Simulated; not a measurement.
# Tb3Mn3SiGa2, a composed functional: a self-consistent calculation at fixed positions

Program: an electronic-structure code (development build), plane waves with its own PAW datasets. The cell is disordered. It was generated, and needn't be a real material.

## Input

Lengths are in Å, energies in eV and positions fractional. Keys for the starting density, mixing and convergence are left out.

```yaml
crystal:
  lattice:
    - [5.231038, 0.003788, -0.053947]
    - [-0.304523, 5.708233, 0.810462]
    - [0.460784, -0.430959, 6.175856]
  atoms:
    - { symbol: Tb, position: [0.656572, 0.226911, 0.177939] }
    - { symbol: Tb, position: [0.355618, 0.687357, 0.265426] }
    - { symbol: Tb, position: [0.381119, 0.366144, 0.731986] }
    - { symbol: Mn, position: [0.09304, 0.780059, 0.676302] }
    - { symbol: Mn, position: [0.136787, 0.134016, 0.377281] }
    - { symbol: Mn, position: [0.638713, 0.913215, 0.587786] }
    - { symbol: Si, position: [0.70522, 0.673823, 0.914912] }
    - { symbol: Ga, position: [0.874672, 0.242061, 0.733692] }
    - { symbol: Ga, position: [0.06471, 0.98208, 0.016259] }
kpoints:
  mp_grid: { grid: [4, 3, 3], shift: [0.0, 0.0, 0.0] }
magnetization:
  spin_polarized: false
scf:
  occupations: { method: fermi_dirac }
  lower_state_search: "off"
hamiltonian:
  pseudopotentials: { kind: paw }
  xc:
    exchange: { pbe: { weight: 1.0, kappa: 0.526, mu: 0.1622 } }
    correlation: lyp
basis:
  ecutwfc: 420
```

## Result

- Free energy: -49320.0313 eV per cell, -5480.0035 eV per atom (its zero depends on the PAW datasets)
- Energy extrapolated to zero smearing: -49318.8228 eV per cell
- Valence electrons: 132
- k-points at the start of the run: 19
- Spin: not polarised

Electrons near each atom are the smooth valence density's integral over a sphere (radii in Å: Tb 1.40, Mn 1.40, Si 1.40, Ga 1.40). The spheres may overlap, only waves up to 11 Å⁻¹ are summed, and the values aren't ionic charges.

| Atom | Electrons |
|---|---|
| Tb 1 | 17.02 |
| Tb 2 | 17.01 |
| Tb 3 | 17.08 |
| Mn 4 | 14.43 |
| Mn 5 | 14.39 |
| Mn 6 | 14.40 |
| Si 7 | 3.42 |
| Ga 8 | 12.31 |
| Ga 9 | 12.30 |

Long-wave Fourier components of the smooth valence density, as its integral over the cell times exp(-iG·r), in electrons:

| h k l | d, Å | Re | Im |
|---|---|---|---|
| 0 0 1 | 6.180 | -10.7 | 7.02 |
| 0 1 0 | 5.751 | 19.1 | -10.7 |
| 1 0 0 | 5.212 | -1.17 | -11.0 |
| 0 1 1 | 4.367 | -3.69 | -12.0 |
| 1 0 1 | 4.124 | -1.79 | 16.9 |
| 0 1 -1 | 4.069 | -3.94 | -1.51 |
| 1 -1 0 | 3.978 | 4.01 | 7.58 |
| 1 0 -1 | 3.857 | 8.32 | -5.05 |
| 1 1 0 | 3.755 | 34.4 | 8.39 |
| 1 1 1 | 3.353 | -1.12 | -11.8 |
| 1 -1 1 | 3.349 | 2.94 | -3.91 |
| 1 -1 -1 | 3.341 | -3.19 | -23.4 |
| 0 0 2 | 3.090 | -31.3 | -19.8 |
| 1 1 -1 | 3.082 | 33.9 | 12.6 |

This state isn't known to be the ground state.
